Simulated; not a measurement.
# Be4Al2O4H2, r2SCAN: a self-consistent calculation at fixed positions

Program: an electronic-structure code (development build), plane waves with its own PAW datasets. The cell is a stack of two films. It was generated, and needn't be a real material.

## Input

Lengths are in Å, energies in eV and positions fractional. Keys for the starting density, mixing and convergence are left out.

```yaml
crystal:
  lattice:
    - [3.939486, -0.017154, -0.024424]
    - [-0.011246, 2.562157, 0.005261]
    - [-0.060286, 0.019808, 9.8241]
  atoms:
    - { symbol: Be, position: [0.684129, 0.55473, 0.142038] }
    - { symbol: Be, position: [0.693865, 0.092555, 0.310802] }
    - { symbol: Be, position: [0.194786, 0.567115, 0.022785] }
    - { symbol: Be, position: [0.191328, 0.050551, 0.20204] }
    - { symbol: Al, position: [0.840218, 0.90693, 0.831405] }
    - { symbol: Al, position: [0.289555, 0.432465, 0.534847] }
    - { symbol: O, position: [0.077914, 0.930411, 0.442481] }
    - { symbol: O, position: [0.063034, 0.431845, 0.736927] }
    - { symbol: O, position: [0.577871, 0.932584, 0.618521] }
    - { symbol: O, position: [0.566358, 0.436013, 0.911579] }
    - { symbol: H, position: [0.761547, 0.901144, 0.546521] }
    - { symbol: H, position: [0.372335, 0.424559, 0.836417] }
kpoints:
  mp_grid: { grid: [5, 7, 2], shift: [0.0, 0.0, 0.0] }
magnetization:
  spin_polarized: false
scf:
  occupations: { method: fermi_dirac }
  lower_state_search: "off"
hamiltonian:
  pseudopotentials: { kind: paw }
  xc: r2scan
basis:
  ecutwfc: 500
```

## Result

- Free energy: -3761.5951 eV per cell, -313.4663 eV per atom (its zero depends on the PAW datasets)
- Energy extrapolated to zero smearing: -3761.5827 eV per cell
- Valence electrons: 40
- k-points at the start of the run: 36
- Spin: not polarised

Electrons near each atom are the smooth valence density's integral over a sphere (radii in Å: Be 1.31, Al 1.40, O 0.95, H 0.66). The spheres may overlap, only waves up to 11 Å⁻¹ are summed, and the values aren't ionic charges.

| Atom | Electrons |
|---|---|
| Be 1 | 1.97 |
| Be 2 | 1.96 |
| Be 3 | 2.16 |
| Be 4 | 1.90 |
| Al 5 | 3.96 |
| Al 6 | 3.95 |
| O 7 | 5.88 |
| O 8 | 5.88 |
| O 9 | 5.98 |
| O 10 | 6.00 |
| H 11 | 0.97 |
| H 12 | 0.91 |

Long-wave Fourier components of the smooth valence density, as its integral over the cell times exp(-iG·r), in electrons:

| h k l | d, Å | Re | Im |
|---|---|---|---|
| 0 0 1 | 9.823 | -4.16 | 9.60 |
| 0 0 2 | 4.912 | 1.31 | 1.54 |
| 1 0 0 | 3.939 | 0.09 | 0.04 |
| 1 0 -1 | 3.672 | -3.19 | 3.76 |
| 1 0 1 | 3.641 | -5.77 | -0.11 |
| 0 0 3 | 3.275 | -0.69 | 0.62 |
| 1 0 -2 | 3.092 | -4.35 | -1.89 |
| 1 0 2 | 3.055 | -1.62 | 2.48 |
| 0 1 0 | 2.562 | -0.13 | 0.23 |
| 1 0 -3 | 2.534 | 4.42 | 14.8 |
| 1 0 3 | 2.503 | -9.07 | -11.6 |
| 0 1 1 | 2.482 | -7.43 | -8.57 |
| 0 1 -1 | 2.477 | -11.1 | 0.57 |
| 0 0 4 | 2.456 | -1.98 | 6.77 |

This state isn't known to be the ground state.
